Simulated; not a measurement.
# NbCrF6, PBE +U: a self-consistent calculation at fixed positions

Program: an electronic-structure code (development build), plane waves with its own PAW datasets. The cell is strained, with displaced atoms. It was generated, and needn't be a real material.

## Input

Lengths are in Å, energies in eV and positions fractional. Keys for the starting density, mixing and convergence are left out.

```yaml
crystal:
  lattice:
    - [0.00656, 5.642491, -0.002286]
    - [5.63996, 0.00656, -0.001489]
    - [2.824396, 2.826269, -4.305841]
  atoms:
    - { symbol: Nb, position: [0.994269, 0.996082, 0.01935] }
    - { symbol: Cr, position: [0.492897, 0.485688, 0.015915] }
    - { symbol: F, position: [0.226547, 0.214914, 0.005508] }
    - { symbol: F, position: [0.23211, 0.726429, 0.026915] }
    - { symbol: F, position: [0.750001, 0.76153, 0.015825] }
    - { symbol: F, position: [0.764387, 0.251791, 0.997422] }
    - { symbol: F, position: [0.219148, 0.234592, 0.56582] }
    - { symbol: F, position: [0.800309, 0.826251, 0.40754] }
kpoints:
  mp_grid: { grid: [4, 4, 4], shift: [0.5, 0.5, 0.0] }
magnetization:
  spin_polarized: true
scf:
  occupations: { method: fermi_dirac }
hamiltonian:
  pseudopotentials: { kind: paw }
  xc: pbe
  hubbard:
    projectors: all-electron-ortho-atomic
    sites:
      - { species: Cr, l: d, u_eff: 4.64 }
      - { species: F, l: p, u_eff: 0.0 }
    v: [{ species: [Cr, F], l: [d, p], v: 0.26, r_cut: 2.399 }]
basis:
  ecutwfc: 420
```

## Result

- Free energy: -12781.9833 eV per cell, -1597.7479 eV per atom (its zero depends on the PAW datasets)
- Energy extrapolated to zero smearing: -12781.9160 eV per cell
- Valence electrons: 69
- k-points at the start of the run: 32
- Spin: collinear
- Total spin moment of the cell: about -3.8 μB

Electrons near each atom are the smooth valence density's integral over a sphere (radii in Å: Nb 1.40, Cr 1.40, F 0.96). The spheres may overlap, only waves up to 11 Å⁻¹ are summed, and the values aren't ionic charges. The spin moments are the program's own, from other spheres that don't overlap.

| Atom | Electrons | Spin moment, μB |
|---|---|---|
| Nb 1 | 13.26 | 0.19 |
| Cr 2 | 13.09 | -3.33 |
| F 3 | 6.88 | 0.03 |
| F 4 | 6.76 | 0.01 |
| F 5 | 6.78 | 0.02 |
| F 6 | 6.79 | 0.01 |
| F 7 | 6.74 | -0.01 |
| F 8 | 6.90 | -0.01 |

Long-wave Fourier components of the smooth valence density, as its integral over the cell times exp(-iG·r), in electrons:

| h k l | d, Å | Re | Im |
|---|---|---|---|
| 1 0 1 | 4.721 | 2.38 | 0.05 |
| 0 1 1 | 4.719 | 2.92 | -0.89 |
| 1 0 0 | 4.717 | 3.33 | -0.35 |
| 0 1 0 | 4.716 | 2.29 | -1.45 |
| 0 0 1 | 4.304 | 33.9 | -4.86 |
| 1 1 1 | 3.994 | 31.7 | -3.12 |
| 1 -1 0 | 3.984 | 31.3 | 1.92 |
| 1 1 2 | 2.929 | 6.37 | -1.89 |
| 1 1 0 | 2.926 | 6.85 | 3.23 |
| 1 -1 1 | 2.924 | 6.57 | -3.31 |
| 1 -1 -1 | 2.924 | 6.01 | 1.43 |
| 2 0 1 | 2.821 | 4.95 | -1.08 |
| 0 2 1 | 2.820 | 4.78 | -4.29 |
| 1 0 2 | 2.558 | -8.97 | -0.60 |

This state isn't known to be the ground state.
